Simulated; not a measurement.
# K2Sb2O6, a composed functional: a self-consistent calculation at fixed positions

Program: an electronic-structure code (development build), plane waves with its own PAW datasets. The cell is a slab in vacuum. It was generated, and needn't be a real material.

## Input

Lengths are in Å, energies in eV and positions fractional. Keys for the starting density, mixing and convergence are left out.

```yaml
crystal:
  lattice:
    - [5.340579, 0.0, 0.0]
    - [2.590775, -4.442541, 0.0]
    - [0.0, 0.0, 21.4418903]
  atoms:
    - { symbol: K, position: [0.712683, 0.740737, 0.43725788] }
    - { symbol: K, position: [0.376128, 0.410412, 0.39642027] }
    - { symbol: Sb, position: [0.019107, 0.108679, 0.55478408] }
    - { symbol: Sb, position: [0.362393, 0.462032, 0.55693696] }
    - { symbol: O, position: [0.967774, 0.457463, 0.60218483] }
    - { symbol: O, position: [0.316885, 0.815947, 0.60357973] }
    - { symbol: O, position: [0.74299, 0.111573, 0.60061246] }
    - { symbol: O, position: [0.374578, 0.144246, 0.51314453] }
    - { symbol: O, position: [0.047476, 0.760564, 0.5093745] }
    - { symbol: O, position: [0.676399, 0.450691, 0.5111036] }
kpoints:
  mp_grid: { grid: [4, 4, 1], shift: [0.0, 0.0, 0.0] }
magnetization:
  spin_polarized: false
scf:
  occupations: { method: fermi_dirac }
  lower_state_search: "off"
hamiltonian:
  pseudopotentials: { kind: paw }
  xc: { exchange: r2scan, correlation: pbe }
efield:
  axis: 3
  dipole_correction: true
basis:
  ecutwfc: 500
```

## Result

- Free energy: -19487.6762 eV per cell, -1948.7676 eV per atom (its zero depends on the PAW datasets)
- Energy extrapolated to zero smearing: -19487.5842 eV per cell
- Valence electrons: 84
- k-points at the start of the run: 10
- Spin: not polarised

Electrons near each atom are the smooth valence density's integral over a sphere (radii in Å: K 1.40, Sb 1.40, O 0.95). The spheres may overlap, only waves up to 11 Å⁻¹ are summed, and the values aren't ionic charges.

| Atom | Electrons |
|---|---|
| K 1 | 8.02 |
| K 2 | 7.83 |
| Sb 3 | 14.48 |
| Sb 4 | 14.04 |
| O 5 | 5.57 |
| O 6 | 5.81 |
| O 7 | 5.83 |
| O 8 | 5.82 |
| O 9 | 5.87 |
| O 10 | 5.87 |

Long-wave Fourier components of the smooth valence density, as the integral over the cell of the density times exp(-iG·r), in electrons:

| h k l | d, Å | Re | Im |
|---|---|---|---|
| 0 0 1 | 21.442 | -75.1 | 13.6 |
| 0 0 2 | 10.721 | 52.2 | -23.9 |
| 0 0 3 | 7.147 | -24.2 | 28.3 |
| 0 0 4 | 5.361 | 0.31 | -26.5 |
| 1 0 0 | 4.613 | -0.67 | -6.93 |
| 1 1 0 | 4.541 | 10.3 | 6.07 |
| 1 0 1 | 4.510 | 2.61 | 12.2 |
| 1 0 -1 | 4.510 | -1.92 | -0.03 |
| 0 1 0 | 4.442 | -8.33 | -6.83 |
| 1 1 1 | 4.442 | -5.61 | 1.83 |
| 1 1 -1 | 4.442 | -12.8 | -12.2 |
| 0 1 1 | 4.350 | 10.8 | 9.29 |
| 0 1 -1 | 4.350 | 3.52 | 2.86 |
| 0 0 5 | 4.288 | 13.4 | 20.4 |

This state isn't known to be the ground state.
